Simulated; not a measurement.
# Eu2In2S4O2, PBEsol +U: a self-consistent calculation at fixed positions

Program: an electronic-structure code (development build), plane waves with its own PAW datasets. The cell is a known structure type with other elements put in, at an estimated volume. It was generated, and needn't be a real material.

## Input

Lengths are in Å, energies in eV and positions fractional. Keys for the starting density, mixing and convergence are left out.

```yaml
crystal:
  lattice:
    - [4.09153592, 0.0, 0.0]
    - [0.0, 4.0929887, 0.0]
    - [0.0, 0.0, 13.047596]
  atoms:
    - { symbol: Eu, position: [0.25, 0.25, 0.09593] }
    - { symbol: Eu, position: [0.75, 0.75, 0.90407] }
    - { symbol: In, position: [0.25, 0.25, 0.60858] }
    - { symbol: In, position: [0.75, 0.75, 0.39142] }
    - { symbol: S, position: [0.25, 0.25, 0.4121] }
    - { symbol: S, position: [0.75, 0.75, 0.5879] }
    - { symbol: S, position: [0.25, 0.25, 0.79446] }
    - { symbol: S, position: [0.75, 0.75, 0.20554] }
    - { symbol: O, position: [0.75, 0.25, 0.0] }
    - { symbol: O, position: [0.25, 0.75, 0.0] }
kpoints:
  mp_grid: { grid: [5, 5, 2], shift: [0.0, 0.0, 0.5] }
magnetization:
  spin_polarized: true
scf:
  occupations: { method: fermi_dirac }
hamiltonian:
  pseudopotentials: { kind: paw }
  xc: pbesol
  hubbard:
    projectors: all-electron-ortho-atomic
    sites: [{ species: Eu, l: f, u_eff: 2.32 }]
    double_counting: amf
basis:
  ecutwfc: 420
```

## Result

- Free energy: -33051.9648 eV per cell, -3305.1965 eV per atom (its zero depends on the PAW datasets)
- Energy extrapolated to zero smearing: -33051.9380 eV per cell
- Valence electrons: 96
- k-points at the start of the run: 25 (the crystal's symmetry wasn't imposed)
- Spin: collinear
- Total spin moment of the cell: about 12.0 μB

Electrons near each atom are the smooth valence density's integral over a sphere (radii in Å: Eu 1.40, In 1.40, S 1.32, O 0.95). The spheres may overlap, only waves up to 11 Å⁻¹ are summed, and the values aren't ionic charges. The spin moments are the program's own, from other spheres that don't overlap.

| Atom | Electrons | Spin moment, μB |
|---|---|---|
| Eu 1 | 14.58 | 5.93 |
| Eu 2 | 14.58 | 5.93 |
| In 3 | 11.34 | 0.00 |
| In 4 | 11.34 | 0.00 |
| S 5 | 5.21 | 0.00 |
| S 6 | 5.21 | 0.00 |
| S 7 | 5.24 | -0.02 |
| S 8 | 5.24 | -0.02 |
| O 9 | 5.61 | -0.06 |
| O 10 | 5.61 | -0.06 |

Long-wave Fourier components of the smooth valence density, as its integral over the cell times exp(-iG·r), in electrons:

| h k l | d, Å | Re | Im |
|---|---|---|---|
| 0 0 1 | 13.048 | 12.8 | 0.00 |
| 0 0 2 | 6.524 | 22.4 | 0.00 |
| 0 0 3 | 4.349 | 8.28 | 0.00 |
| 0 1 1 | 3.905 | 1.66 | 0.00 |
| 0 1 -1 | 3.905 | -1.66 | 0.00 |
| 1 0 1 | 3.904 | 1.66 | 0.00 |
| 1 0 -1 | 3.904 | -1.66 | 0.00 |
| 0 1 2 | 3.467 | -27.2 | 0.00 |
| 0 1 -2 | 3.467 | 27.2 | 0.00 |
| 1 0 2 | 3.466 | -27.2 | 0.00 |
| 1 0 -2 | 3.466 | 27.2 | 0.00 |
| 0 0 4 | 3.262 | -21.1 | 0.00 |
| 0 1 3 | 2.981 | -14.0 | 0.00 |
| 0 1 -3 | 2.981 | 14.0 | 0.00 |

This state isn't known to be the ground state.
